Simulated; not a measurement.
# Y4Ge8Pt8, a composed functional: a self-consistent calculation at fixed positions

Program: an electronic-structure code (development build), plane waves with its own PAW datasets. The cell is disordered. It was generated, and needn't be a real material.

## Input

Lengths are in Å, energies in eV and positions fractional. Keys for the starting density, mixing and convergence are left out.

```yaml
crystal:
  lattice:
    - [7.572738, 0.512378, -1.097497]
    - [-0.867182, 7.514634, -0.025862]
    - [-0.196418, -0.010035, 6.972132]
  atoms:
    - { symbol: "Y", position: [0.144208, 0.625638, 0.982681] }
    - { symbol: "Y", position: [0.368472, 0.963465, 0.821208] }
    - { symbol: "Y", position: [0.747345, 0.769275, 0.007417] }
    - { symbol: "Y", position: [0.292738, 0.244973, 0.159848] }
    - { symbol: Ge, position: [0.929992, 0.121363, 0.144937] }
    - { symbol: Ge, position: [0.317779, 0.305825, 0.646211] }
    - { symbol: Ge, position: [0.557141, 0.571263, 0.266782] }
    - { symbol: Ge, position: [0.94911, 0.440141, 0.249179] }
    - { symbol: Ge, position: [0.621702, 0.067606, 0.193228] }
    - { symbol: Ge, position: [0.049035, 0.284913, 0.795294] }
    - { symbol: Ge, position: [0.515089, 0.117841, 0.501001] }
    - { symbol: Ge, position: [0.437498, 0.596319, 0.775771] }
    - { symbol: Pt, position: [0.748767, 0.116847, 0.805449] }
    - { symbol: Pt, position: [0.260383, 0.56089, 0.408314] }
    - { symbol: Pt, position: [0.615422, 0.803286, 0.579946] }
    - { symbol: Pt, position: [0.850868, 0.200428, 0.472192] }
    - { symbol: Pt, position: [0.646214, 0.430413, 0.600188] }
    - { symbol: Pt, position: [0.365336, 0.869199, 0.274941] }
    - { symbol: Pt, position: [0.045108, 0.873199, 0.373668] }
    - { symbol: Pt, position: [0.635562, 0.38471, 0.989596] }
kpoints:
  mp_grid: { grid: [3, 3, 3], shift: [0.0, 0.5, 0.0] }
magnetization:
  spin_polarized: false
scf:
  occupations: { method: gaussian, width: 0.0807 }
  lower_state_search: "off"
hamiltonian:
  pseudopotentials: { kind: paw }
  xc: { exchange: slater, correlation: lyp }
basis:
  ecutwfc: 420
```

## Result

- Free energy: -145363.8690 eV per cell, -7268.1935 eV per atom (its zero depends on the PAW datasets)
- Energy extrapolated to zero smearing: -145363.8487 eV per cell
- Valence electrons: 300
- k-points at the start of the run: 14
- Spin: not polarised

Electrons near each atom are the smooth valence density's integral over a sphere (radii in Å: Y 1.40, Ge 1.40, Pt 1.40). The spheres may overlap, only waves up to 11 Å⁻¹ are summed, and the values aren't ionic charges.

| Atom | Electrons |
|---|---|
| Y 1 | 8.92 |
| Y 2 | 8.93 |
| Y 3 | 8.96 |
| Y 4 | 8.98 |
| Ge 5 | 13.28 |
| Ge 6 | 13.20 |
| Ge 7 | 13.05 |
| Ge 8 | 13.01 |
| Ge 9 | 13.29 |
| Ge 10 | 13.04 |
| Ge 11 | 13.50 |
| Ge 12 | 13.33 |
| Pt 13 | 17.19 |
| Pt 14 | 17.08 |
| Pt 15 | 16.98 |
| Pt 16 | 17.17 |
| Pt 17 | 17.11 |
| Pt 18 | 17.15 |
| Pt 19 | 16.78 |
| Pt 20 | 17.08 |

Long-wave Fourier components of the smooth valence density, as the integral over the cell of the density times exp(-iG·r), in electrons:

| h k l | d, Å | Re | Im |
|---|---|---|---|
| 0 1 0 | 7.556 | -4.06 | -30.0 |
| 1 0 0 | 7.548 | -38.4 | 22.4 |
| 0 0 1 | 6.872 | -25.7 | -17.0 |
| 1 0 -1 | 5.579 | 24.5 | 28.7 |
| 1 -1 0 | 5.471 | -19.0 | 34.7 |
| 1 1 0 | 5.218 | 36.3 | -4.71 |
| 0 1 -1 | 5.109 | -22.5 | 6.16 |
| 0 1 1 | 5.059 | 18.2 | -16.0 |
| 1 0 1 | 4.697 | 3.23 | -12.0 |
| 1 -1 -1 | 4.548 | 12.5 | -24.6 |
| 1 1 -1 | 4.431 | -2.14 | 2.25 |
| 1 -1 1 | 4.055 | -10.0 | 13.8 |
| 1 1 1 | 3.926 | -5.05 | -10.1 |
| 0 2 0 | 3.778 | 0.71 | -4.45 |

This state isn't known to be the ground state.
